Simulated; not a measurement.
# S8Y4K2Cu2, PBEsol: a self-consistent calculation at fixed positions

Program: an electronic-structure code (development build), plane waves with its own PAW datasets. The cell is disordered. It was generated, and needn't be a real material.

## Input

Lengths are in Å, energies in eV and positions fractional. Keys for the starting density, mixing and convergence are left out.

```yaml
crystal:
  lattice:
    - [7.001413, 0.32978, -0.09784]
    - [0.538966, 8.313589, 0.173969]
    - [-0.577199, 0.433278, 6.875385]
  atoms:
    - { symbol: S, position: [0.143045, 0.386903, 0.354958] }
    - { symbol: S, position: [0.297453, 0.005649, 0.01128] }
    - { symbol: S, position: [0.277543, 0.584393, 0.569102] }
    - { symbol: S, position: [0.675266, 0.045619, 0.966991] }
    - { symbol: "Y", position: [0.489908, 0.2682, 0.636785] }
    - { symbol: "Y", position: [0.445467, 0.868858, 0.664658] }
    - { symbol: "Y", position: [0.7763, 0.691474, 0.037617] }
    - { symbol: "Y", position: [0.518712, 0.364109, 0.116357] }
    - { symbol: S, position: [0.18777, 0.099685, 0.327744] }
    - { symbol: S, position: [0.96064, 0.632372, 0.430145] }
    - { symbol: K, position: [0.011461, 0.3869, 0.781625] }
    - { symbol: K, position: [0.93766, 0.929096, 0.652319] }
    - { symbol: S, position: [0.630271, 0.923941, 0.304544] }
    - { symbol: S, position: [0.832713, 0.253131, 0.423344] }
    - { symbol: Cu, position: [0.615618, 0.581119, 0.453705] }
    - { symbol: Cu, position: [0.327503, 0.715864, 0.177045] }
kpoints:
  mp_grid: { grid: [3, 3, 3], shift: [0.5, 0.5, 0.5] }
magnetization:
  spin_polarized: false
scf:
  occupations: { method: fermi_dirac }
  lower_state_search: "off"
hamiltonian:
  pseudopotentials: { kind: paw }
  xc: pbesol
basis:
  ecutwfc: 420
```

## Result

- Free energy: -38472.8180 eV per cell, -2404.5511 eV per atom (its zero depends on the PAW datasets)
- Energy extrapolated to zero smearing: -38472.6482 eV per cell
- Valence electrons: 148
- k-points at the start of the run: 14
- Spin: not polarised

Electrons near each atom are the smooth valence density's integral over a sphere (radii in Å: S 1.32, Y 1.40, K 1.40, Cu 1.40). The spheres may overlap, only waves up to 11 Å⁻¹ are summed, and the values aren't ionic charges.

| Atom | Electrons |
|---|---|
| S 1 | 5.23 |
| S 2 | 5.13 |
| S 3 | 5.33 |
| S 4 | 5.22 |
| Y 5 | 8.81 |
| Y 6 | 8.79 |
| Y 7 | 8.74 |
| Y 8 | 8.72 |
| S 9 | 5.10 |
| S 10 | 5.31 |
| K 11 | 7.88 |
| K 12 | 7.91 |
| S 13 | 5.15 |
| S 14 | 5.17 |
| Cu 15 | 18.30 |
| Cu 16 | 18.12 |

Long-wave Fourier components of the smooth valence density, as the integral over the cell of the density times exp(-iG·r), in electrons:

| h k l | d, Å | Re | Im |
|---|---|---|---|
| 0 1 0 | 8.248 | -15.6 | 19.5 |
| 1 0 0 | 6.929 | -27.9 | 0.44 |
| 0 0 1 | 6.855 | -18.2 | -15.9 |
| 1 1 0 | 5.648 | 7.48 | -13.8 |
| 0 1 1 | 5.520 | 27.8 | 13.6 |
| 1 0 -1 | 5.148 | 7.73 | -18.2 |
| 0 1 -1 | 5.054 | -0.78 | -9.98 |
| 1 -1 0 | 5.018 | 2.40 | 5.11 |
| 1 0 1 | 4.638 | -6.12 | 3.55 |
| 1 1 -1 | 4.410 | 5.94 | 21.3 |
| 1 -1 -1 | 4.325 | -17.0 | 0.64 |
| 1 1 1 | 4.309 | -12.9 | -4.78 |
| 0 2 0 | 4.124 | -5.77 | -5.00 |
| 1 -1 1 | 3.820 | -9.33 | -2.18 |

This state isn't known to be the ground state.
